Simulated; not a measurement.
# Pt10Ga6, BLYP: a self-consistent calculation at fixed positions

Program: an electronic-structure code (development build), plane waves with its own PAW datasets. The cell is a known structure type with other elements put in, then strained and with its atoms displaced. It was generated, and needn't be a real material.

## Input

Lengths are in Å, energies in eV and positions fractional. Keys for the starting density, mixing and convergence are left out.

```yaml
crystal:
  lattice:
    - [7.500038, -0.113688, 0.089706]
    - [-3.848476, 6.650707, 0.009902]
    - [0.067708, 0.047721, 5.677384]
  atoms:
    - { symbol: Pt, position: [0.315456, 0.678156, 0.969622] }
    - { symbol: Pt, position: [0.652209, 0.318493, 0.535976] }
    - { symbol: Pt, position: [0.668166, 0.346987, 0.965637] }
    - { symbol: Pt, position: [0.366287, 0.672373, 0.469505] }
    - { symbol: Pt, position: [0.297704, 0.002037, 0.218261] }
    - { symbol: Pt, position: [0.200108, 0.240935, 0.724563] }
    - { symbol: Pt, position: [0.987126, 0.197364, 0.305699] }
    - { symbol: Pt, position: [0.765463, 0.949715, 0.789672] }
    - { symbol: Pt, position: [0.749895, 0.748726, 0.267321] }
    - { symbol: Pt, position: [0.959618, 0.747391, 0.713198] }
    - { symbol: Ga, position: [0.629615, 0.04085, 0.261596] }
    - { symbol: Ga, position: [0.606929, 0.58832, 0.74618] }
    - { symbol: Ga, position: [0.97546, 0.558774, 0.255431] }
    - { symbol: Ga, position: [0.40891, 0.982444, 0.727094] }
    - { symbol: Ga, position: [0.357967, 0.383733, 0.233544] }
    - { symbol: Ga, position: [0.054933, 0.456523, 0.719287] }
kpoints:
  mp_grid: { grid: [3, 3, 3], shift: [0.5, 0.0, 0.5] }
magnetization:
  spin_polarized: false
scf:
  occupations: { method: methfessel_paxton, width: 0.153 }
  lower_state_search: "off"
hamiltonian:
  pseudopotentials: { kind: paw }
  xc: blyp
basis:
  ecutwfc: 420
```

## Result

- Free energy: -148250.4026 eV per cell, -9265.6502 eV per atom (its zero depends on the PAW datasets)
- Energy extrapolated to zero smearing: -148250.3983 eV per cell
- Valence electrons: 258
- k-points at the start of the run: 14
- Spin: not polarised

Electrons near each atom are the smooth valence density's integral over a sphere (radii in Å: Pt 1.40, Ga 1.40). The spheres may overlap, only waves up to 11 Å⁻¹ are summed, and the values aren't ionic charges.

| Atom | Electrons |
|---|---|
| Pt 1 | 17.04 |
| Pt 2 | 17.15 |
| Pt 3 | 17.06 |
| Pt 4 | 17.06 |
| Pt 5 | 16.84 |
| Pt 6 | 16.84 |
| Pt 7 | 16.97 |
| Pt 8 | 16.87 |
| Pt 9 | 16.75 |
| Pt 10 | 16.97 |
| Ga 11 | 12.42 |
| Ga 12 | 12.59 |
| Ga 13 | 11.98 |
| Ga 14 | 12.14 |
| Ga 15 | 12.10 |
| Ga 16 | 12.44 |

Long-wave Fourier components of the smooth valence density, as its integral over the cell times exp(-iG·r), in electrons:

| h k l | d, Å | Re | Im |
|---|---|---|---|
| 1 -1 0 | 6.603 | -6.71 | 4.60 |
| 0 1 0 | 6.591 | -11.3 | 4.29 |
| 1 0 0 | 6.433 | -12.7 | 5.35 |
| 0 0 1 | 5.676 | -10.2 | 6.79 |
| 0 1 1 | 4.338 | -5.19 | -4.43 |
| 1 -1 1 | 4.331 | 1.12 | 0.35 |
| 1 0 1 | 4.319 | -8.04 | 1.68 |
| 1 -1 -1 | 4.277 | -7.95 | -10.5 |
| 0 1 -1 | 4.264 | 9.48 | 12.5 |
| 1 0 -1 | 4.195 | -2.24 | -4.65 |
| 1 -2 0 | 3.842 | 5.91 | 4.27 |
| 2 -1 0 | 3.748 | 24.9 | 17.1 |
| 1 1 0 | 3.741 | -8.81 | 0.63 |
| 2 -2 0 | 3.301 | -4.65 | 20.3 |

This state isn't known to be the ground state.
